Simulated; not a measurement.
# Li4Se8Ga4, r2SCAN: a self-consistent calculation at fixed positions

Program: an electronic-structure code (development build), plane waves with its own PAW datasets. The cell is strained, with displaced atoms. It was generated, and needn't be a real material.

## Input

Lengths are in Å, energies in eV and positions fractional. Keys for the starting density, mixing and convergence are left out.

```yaml
crystal:
  lattice:
    - [6.831503, -0.021391, -0.025166]
    - [-0.02579, 8.218741, 0.096999]
    - [-0.024072, 0.076956, 6.585753]
  atoms:
    - { symbol: Li, position: [0.423022, 0.882455, 0.130738] }
    - { symbol: Li, position: [0.604993, 0.100415, 0.617169] }
    - { symbol: Li, position: [0.086682, 0.343427, 0.663964] }
    - { symbol: Li, position: [0.908275, 0.639149, 0.105078] }
    - { symbol: Se, position: [0.855427, 0.648232, 0.513184] }
    - { symbol: Se, position: [0.134654, 0.378581, 0.993183] }
    - { symbol: Se, position: [0.59853, 0.163091, 0.009836] }
    - { symbol: Se, position: [0.382348, 0.842074, 0.580152] }
    - { symbol: Se, position: [0.032767, 0.880615, 0.969474] }
    - { symbol: Se, position: [0.937824, 0.1201, 0.48858] }
    - { symbol: Se, position: [0.428478, 0.387362, 0.484645] }
    - { symbol: Se, position: [0.587427, 0.660988, 0.952937] }
    - { symbol: Ga, position: [0.10105, 0.872834, 0.609614] }
    - { symbol: Ga, position: [0.884311, 0.118121, 0.112458] }
    - { symbol: Ga, position: [0.447812, 0.349629, 0.114199] }
    - { symbol: Ga, position: [0.59983, 0.639818, 0.651493] }
kpoints:
  mp_grid: { grid: [3, 3, 3], shift: [0.0, 0.0, 0.5] }
magnetization:
  spin_polarized: false
scf:
  occupations: { method: fermi_dirac, width: 0.0167 }
  lower_state_search: "off"
hamiltonian:
  pseudopotentials: { kind: paw }
  xc: r2scan
basis:
  ecutwfc: 500
```

## Result

- Free energy: -59815.0681 eV per cell, -3738.4418 eV per atom (its zero depends on the PAW datasets)
- Energy extrapolated to zero smearing: -59815.0681 eV per cell
- Valence electrons: 192
- k-points at the start of the run: 14
- Spin: not polarised

Electrons near each atom are the smooth valence density's integral over a sphere (radii in Å: Li 1.40, Se 1.40, Ga 1.40). The spheres may overlap, only waves up to 11 Å⁻¹ are summed, and the values aren't ionic charges.

| Atom | Electrons |
|---|---|
| Li 1 | 2.51 |
| Li 2 | 2.68 |
| Li 3 | 2.96 |
| Li 4 | 2.84 |
| Se 5 | 15.47 |
| Se 6 | 15.15 |
| Se 7 | 15.72 |
| Se 8 | 15.66 |
| Se 9 | 15.19 |
| Se 10 | 15.14 |
| Se 11 | 15.07 |
| Se 12 | 15.48 |
| Ga 13 | 12.67 |
| Ga 14 | 12.27 |
| Ga 15 | 12.55 |
| Ga 16 | 13.27 |

Long-wave Fourier components of the smooth valence density, as the integral over the cell of the density times exp(-iG·r), in electrons:

| h k l | d, Å | Re | Im |
|---|---|---|---|
| 0 1 0 | 8.217 | 2.05 | 4.46 |
| 1 0 0 | 6.831 | -4.12 | 7.45 |
| 0 0 1 | 6.584 | 3.36 | 14.8 |
| 1 -1 0 | 5.269 | 35.5 | -0.51 |
| 1 1 0 | 5.237 | 26.4 | 3.58 |
| 0 1 1 | 5.198 | -30.9 | -22.5 |
| 0 1 -1 | 5.080 | 32.3 | -22.7 |
| 1 0 -1 | 4.758 | -6.68 | 6.77 |
| 1 0 1 | 4.724 | 1.44 | 0.69 |
| 1 -1 -1 | 4.156 | -6.70 | 10.3 |
| 1 1 1 | 4.118 | 16.4 | 19.9 |
| 0 2 0 | 4.109 | -21.1 | 1.65 |
| 1 1 -1 | 4.080 | -28.1 | 23.6 |
| 1 -1 1 | 4.073 | 1.05 | 12.5 |

This state isn't known to be the ground state.
